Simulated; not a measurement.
# P2Sr2Ag2, a composed functional: a self-consistent calculation at fixed positions

Program: an electronic-structure code (development build), plane waves with its own PAW datasets. The cell is strained, with displaced atoms. It was generated, and needn't be a real material.

## Input

Lengths are in Å, energies in eV and positions fractional. Keys for the starting density, mixing and convergence are left out.

```yaml
crystal:
  lattice:
    - [4.408079, -0.038493, -0.127958]
    - [-2.237375, 3.787787, -0.037446]
    - [-0.238852, -0.218612, 8.362011]
  atoms:
    - { symbol: P, position: [0.3739, 0.684876, 0.237432] }
    - { symbol: P, position: [0.64667, 0.373185, 0.747188] }
    - { symbol: Sr, position: [0.012783, 0.977931, 0.023045] }
    - { symbol: Sr, position: [0.991937, 0.035164, 0.488186] }
    - { symbol: Ag, position: [0.358216, 0.696128, 0.734729] }
    - { symbol: Ag, position: [0.594707, 0.326478, 0.236657] }
kpoints:
  mp_grid: { grid: [5, 5, 2], shift: [0.5, 0.0, 0.5] }
magnetization:
  spin_polarized: false
scf:
  occupations: { method: gaussian, width: 0.0319 }
  lower_state_search: "off"
hamiltonian:
  pseudopotentials: { kind: paw }
  xc:
    exchange: { pbe: { weight: 1.0, kappa: 0.947, mu: 0.1379 } }
    correlation: lda
basis:
  ecutwfc: 420
```

## Result

- Free energy: -23751.3862 eV per cell, -3958.5644 eV per atom (its zero depends on the PAW datasets)
- Energy extrapolated to zero smearing: -23751.3862 eV per cell
- Valence electrons: 68
- k-points at the start of the run: 25
- Spin: not polarised

Electrons near each atom are the smooth valence density's integral over a sphere (radii in Å: P 1.39, Sr 1.40, Ag 1.40). The spheres may overlap, only waves up to 11 Å⁻¹ are summed, and the values aren't ionic charges.

| Atom | Electrons |
|---|---|
| P 1 | 4.80 |
| P 2 | 4.58 |
| Sr 3 | 8.11 |
| Sr 4 | 8.06 |
| Ag 5 | 18.25 |
| Ag 6 | 18.39 |

Long-wave Fourier components of the smooth valence density, as the integral over the cell of the density times exp(-iG·r), in electrons:

| h k l | d, Å | Re | Im |
|---|---|---|---|
| 0 0 1 | 8.342 | 0.00 | -1.85 |
| 0 0 2 | 4.171 | -23.7 | -6.96 |
| 1 -1 0 | 3.833 | 0.69 | -1.92 |
| 1 0 0 | 3.768 | -13.1 | -3.13 |
| 0 1 0 | 3.764 | -3.09 | 0.95 |
| 1 0 -1 | 3.537 | -15.1 | -1.02 |
| 1 -1 -1 | 3.514 | 21.5 | 1.57 |
| 0 1 -1 | 3.502 | 21.2 | -0.01 |
| 1 -1 1 | 3.453 | -20.3 | -10.9 |
| 0 1 1 | 3.364 | -21.1 | -0.24 |
| 1 0 1 | 3.339 | 14.3 | 2.61 |
| 1 0 -2 | 2.909 | 29.6 | -0.45 |
| 0 1 -2 | 2.872 | 18.9 | -2.60 |
| 1 -1 -2 | 2.856 | 17.0 | 1.11 |

This state isn't known to be the ground state.
